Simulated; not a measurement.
# Cs2Co2Cl6, a composed functional: a self-consistent calculation at fixed positions

Program: an electronic-structure code (development build), plane waves with its own PAW datasets. The cell is a known structure type with other elements put in, at an estimated volume. It was generated, and needn't be a real material.

## Input

Lengths are in Å, energies in eV and positions fractional. Keys for the starting density, mixing and convergence are left out.

```yaml
crystal:
  lattice:
    - [7.283465, 0.0, 0.0]
    - [-3.641733, 6.307668, 0.0]
    - [0.0, 0.0, 6.037222]
  atoms:
    - { symbol: Cs, position: [0.3333, 0.6667, 0.75] }
    - { symbol: Cs, position: [0.6666, 0.3333, 0.25] }
    - { symbol: Co, position: [0.0, 0.0, 0.0] }
    - { symbol: Co, position: [0.0, 0.0, 0.5] }
    - { symbol: Cl, position: [0.15346, 0.30692, 0.25] }
    - { symbol: Cl, position: [0.84654, 0.15346, 0.75] }
    - { symbol: Cl, position: [0.69308, 0.84654, 0.25] }
    - { symbol: Cl, position: [0.84654, 0.69308, 0.75] }
    - { symbol: Cl, position: [0.15346, 0.84654, 0.25] }
    - { symbol: Cl, position: [0.30692, 0.15346, 0.75] }
kpoints:
  mp_grid: { grid: [3, 3, 3], shift: [0.0, 0.0, 0.0] }
magnetization:
  spin_polarized: false
scf:
  occupations: { method: gaussian, width: 0.1474 }
  lower_state_search: "off"
hamiltonian:
  pseudopotentials: { kind: paw }
  xc:
    exchange: { pbe: { weight: 1.0, kappa: 1.167, mu: 0.2259 } }
    correlation: pbesol
basis:
  ecutwfc: 420
```

## Result

- Free energy: -28188.6169 eV per cell, -2818.8617 eV per atom (its zero depends on the PAW datasets)
- Energy extrapolated to zero smearing: -28188.5316 eV per cell
- Valence electrons: 94
- k-points at the start of the run: 8
- Spin: not polarised

Electrons near each atom are the smooth valence density's integral over a sphere (radii in Å: Cs 1.40, Co 1.39, Cl 1.28). The spheres may overlap, only waves up to 11 Å⁻¹ are summed, and the values aren't ionic charges.

| Atom | Electrons |
|---|---|
| Cs 1 | 6.67 |
| Cs 2 | 6.67 |
| Co 3 | 16.31 |
| Co 4 | 16.31 |
| Cl 5 | 6.22 |
| Cl 6 | 6.22 |
| Cl 7 | 6.22 |
| Cl 8 | 6.22 |
| Cl 9 | 6.22 |
| Cl 10 | 6.22 |

Long-wave Fourier components of the smooth valence density, as its integral over the cell times exp(-iG·r), in electrons:

| h k l | d, Å | Re | Im |
|---|---|---|---|
| 0 1 0 | 6.308 | 34.1 | 0.00 |
| 1 0 0 | 6.308 | 34.1 | 0.00 |
| 1 -1 0 | 6.308 | 34.1 | 0.00 |
| 0 1 1 | 4.361 | -1.69 | 0.00 |
| 0 1 -1 | 4.361 | 1.69 | 0.00 |
| 1 0 1 | 4.361 | 1.69 | 0.00 |
| 1 0 -1 | 4.361 | -1.69 | 0.00 |
| 1 -1 1 | 4.361 | -1.69 | 0.00 |
| 1 -1 -1 | 4.361 | 1.69 | 0.00 |
| 1 1 0 | 3.642 | 27.0 | 0.00 |
| 1 -2 0 | 3.642 | 27.0 | 0.00 |
| 2 -1 0 | 3.642 | 27.0 | 0.01 |
| 0 2 0 | 3.154 | 11.4 | 0.00 |
| 2 0 0 | 3.154 | 11.4 | 0.00 |

This state isn't known to be the ground state.
